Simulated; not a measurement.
# LiBa2PdO6, r2SCAN: a self-consistent calculation at fixed positions

Program: an electronic-structure code (development build), plane waves with its own PAW datasets. The cell is a known structure type with other elements put in, at an estimated volume. It was generated, and needn't be a real material.

## Input

Lengths are in Å, energies in eV and positions fractional. Keys for the starting density, mixing and convergence are left out.

```yaml
crystal:
  lattice:
    - [0.0, 4.08358432, 4.08358432]
    - [4.08358432, 0.0, 4.08358432]
    - [4.08358432, 4.08358432, 0.0]
  atoms:
    - { symbol: Li, position: [0.5, 0.5, 0.5] }
    - { symbol: Ba, position: [0.25, 0.25, 0.25] }
    - { symbol: Ba, position: [0.75, 0.75, 0.75] }
    - { symbol: Pd, position: [0.0, 0.0, 0.0] }
    - { symbol: O, position: [0.767, 0.233, 0.233] }
    - { symbol: O, position: [0.233, 0.767, 0.233] }
    - { symbol: O, position: [0.233, 0.767, 0.767] }
    - { symbol: O, position: [0.767, 0.233, 0.767] }
    - { symbol: O, position: [0.233, 0.233, 0.767] }
    - { symbol: O, position: [0.767, 0.767, 0.233] }
kpoints:
  mp_grid: { grid: [4, 4, 4], shift: [0.0, 0.0, 0.0] }
magnetization:
  spin_polarized: false
scf:
  occupations: { method: fermi_dirac }
  lower_state_search: "off"
hamiltonian:
  pseudopotentials: { kind: paw }
  xc: r2scan
basis:
  ecutwfc: 500
```

## Result

- Free energy: -22531.4288 eV per cell, -2253.1429 eV per atom (its zero depends on the PAW datasets)
- Energy extrapolated to zero smearing: -22531.2287 eV per cell
- Valence electrons: 77
- k-points at the start of the run: 8
- Spin: not polarised

Electrons near each atom are the smooth valence density's integral over a sphere (radii in Å: Li 1.40, Ba 1.40, Pd 1.40, O 0.95). The spheres may overlap, only waves up to 11 Å⁻¹ are summed, and the values aren't ionic charges.

| Atom | Electrons |
|---|---|
| Li 1 | 2.96 |
| Ba 2 | 7.36 |
| Ba 3 | 7.36 |
| Pd 4 | 18.58 |
| O 5 | 5.62 |
| O 6 | 5.62 |
| O 7 | 5.62 |
| O 8 | 5.62 |
| O 9 | 5.62 |
| O 10 | 5.62 |

Long-wave Fourier components of the smooth valence density, as its integral over the cell times exp(-iG·r), in electrons:

| h k l | d, Å | Re | Im |
|---|---|---|---|
| 0 0 1 | 4.715 | 15.7 | 0.00 |
| 0 1 0 | 4.715 | 15.7 | 0.00 |
| 1 0 0 | 4.715 | 15.7 | 0.00 |
| 1 1 1 | 4.715 | 15.7 | 0.00 |
| 0 1 1 | 4.084 | 15.7 | 0.00 |
| 1 0 1 | 4.084 | 15.7 | 0.00 |
| 1 1 0 | 4.084 | 15.7 | 0.00 |
| 0 1 -1 | 2.888 | 10.7 | 0.00 |
| 1 0 -1 | 2.888 | 10.7 | 0.00 |
| 1 1 2 | 2.888 | 10.7 | 0.00 |
| 1 2 1 | 2.888 | 10.7 | 0.00 |
| 1 -1 0 | 2.888 | 10.7 | 0.00 |
| 2 1 1 | 2.888 | 10.7 | 0.00 |
| 1 1 -1 | 2.462 | 7.02 | 0.00 |

This state isn't known to be the ground state.
